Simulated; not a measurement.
# Ta4S12Ag4, PBE: a self-consistent calculation at fixed positions

Program: an electronic-structure code (development build), plane waves with its own PAW datasets. The cell is a slab in vacuum. It was generated, and needn't be a real material.

## Input

Lengths are in Å, energies in eV and positions fractional. Keys for the starting density, mixing and convergence are left out.

```yaml
crystal:
  lattice:
    - [3.43349, 0.0, 0.0]
    - [-1.695849, -10.649143, 0.0]
    - [0.0, 0.0, 24.75814307]
  atoms:
    - { symbol: Ta, position: [0.399631, 0.512705, 0.39780328] }
    - { symbol: Ta, position: [0.67879, 0.051087, 0.62280669] }
    - { symbol: Ta, position: [0.790782, 0.199217, 0.30977863] }
    - { symbol: Ta, position: [0.046631, 0.762308, 0.51678076] }
    - { symbol: S, position: [0.033925, 0.622928, 0.35202657] }
    - { symbol: S, position: [0.197406, 0.162184, 0.5630665] }
    - { symbol: S, position: [0.184126, 0.072711, 0.36480437] }
    - { symbol: S, position: [0.501094, 0.64589, 0.57217392] }
    - { symbol: Ag, position: [0.223006, 0.133096, 0.47028682] }
    - { symbol: Ag, position: [0.512045, 0.671235, 0.6801709] }
    - { symbol: Ag, position: [0.064204, 0.856265, 0.35972019] }
    - { symbol: Ag, position: [0.342694, 0.397505, 0.56332522] }
    - { symbol: S, position: [0.837133, 0.323037, 0.4116596] }
    - { symbol: S, position: [0.144628, 0.873348, 0.61388145] }
    - { symbol: S, position: [0.518651, 0.724734, 0.44224579] }
    - { symbol: S, position: [0.788915, 0.287943, 0.66804145] }
    - { symbol: S, position: [0.337032, 0.372108, 0.30756492] }
    - { symbol: S, position: [0.632877, 0.921724, 0.51564023] }
    - { symbol: S, position: [0.906416, 0.519714, 0.47979381] }
    - { symbol: S, position: [0.178911, 0.063993, 0.69243508] }
kpoints:
  mp_grid: { grid: [5, 2, 1], shift: [0.0, 0.0, 0.0] }
magnetization:
  spin_polarized: false
scf:
  occupations: { method: fermi_dirac }
hamiltonian:
  pseudopotentials: { kind: paw }
  xc: pbe
basis:
  ecutwfc: 420
efield:
  axis: 3
  dipole_correction: true
```

## Result

- Free energy: -80921.5499 eV per cell, -4046.0775 eV per atom (its zero depends on the PAW datasets)
- Energy extrapolated to zero smearing: -80921.3984 eV per cell
- Valence electrons: 200
- k-points at the start of the run: 6
- Spin: not polarised

Electrons near each atom are the smooth valence density's integral over a sphere (radii in Å: Ta 1.40, S 1.32, Ag 1.40). The spheres may overlap, only waves up to 11 Å⁻¹ are summed, and the values aren't ionic charges.

| Atom | Electrons |
|---|---|
| Ta 1 | 11.30 |
| Ta 2 | 11.15 |
| Ta 3 | 10.96 |
| Ta 4 | 11.27 |
| S 5 | 5.61 |
| S 6 | 5.49 |
| S 7 | 5.43 |
| S 8 | 5.37 |
| Ag 9 | 17.99 |
| Ag 10 | 17.77 |
| Ag 11 | 18.04 |
| Ag 12 | 17.88 |
| S 13 | 5.25 |
| S 14 | 5.36 |
| S 15 | 5.47 |
| S 16 | 4.94 |
| S 17 | 5.36 |
| S 18 | 5.47 |
| S 19 | 5.29 |
| S 20 | 5.31 |

Long-wave Fourier components of the smooth valence density, as its integral over the cell times exp(-iG·r), in electrons:

| h k l | d, Å | Re | Im |
|---|---|---|---|
| 0 0 1 | 24.758 | -145 | -3.64 |
| 0 0 2 | 12.379 | 34.1 | 4.06 |
| 0 1 0 | 10.649 | 4.78 | 0.77 |
| 0 1 1 | 9.783 | -12.2 | -1.84 |
| 0 1 -1 | 9.783 | 6.81 | -0.05 |
| 0 0 3 | 8.253 | 34.7 | -0.43 |
| 0 1 2 | 8.073 | -0.35 | -1.12 |
| 0 1 -2 | 8.073 | -3.09 | -2.08 |
| 0 1 3 | 6.523 | 19.0 | 8.99 |
| 0 1 -3 | 6.523 | -9.92 | 7.24 |
| 0 0 4 | 6.189 | -25.6 | -6.37 |
| 0 1 4 | 5.351 | -15.6 | -9.91 |
| 0 1 -4 | 5.351 | 11.5 | -10.2 |
| 0 2 0 | 5.325 | -11.7 | -14.1 |

This state isn't known to be the ground state.
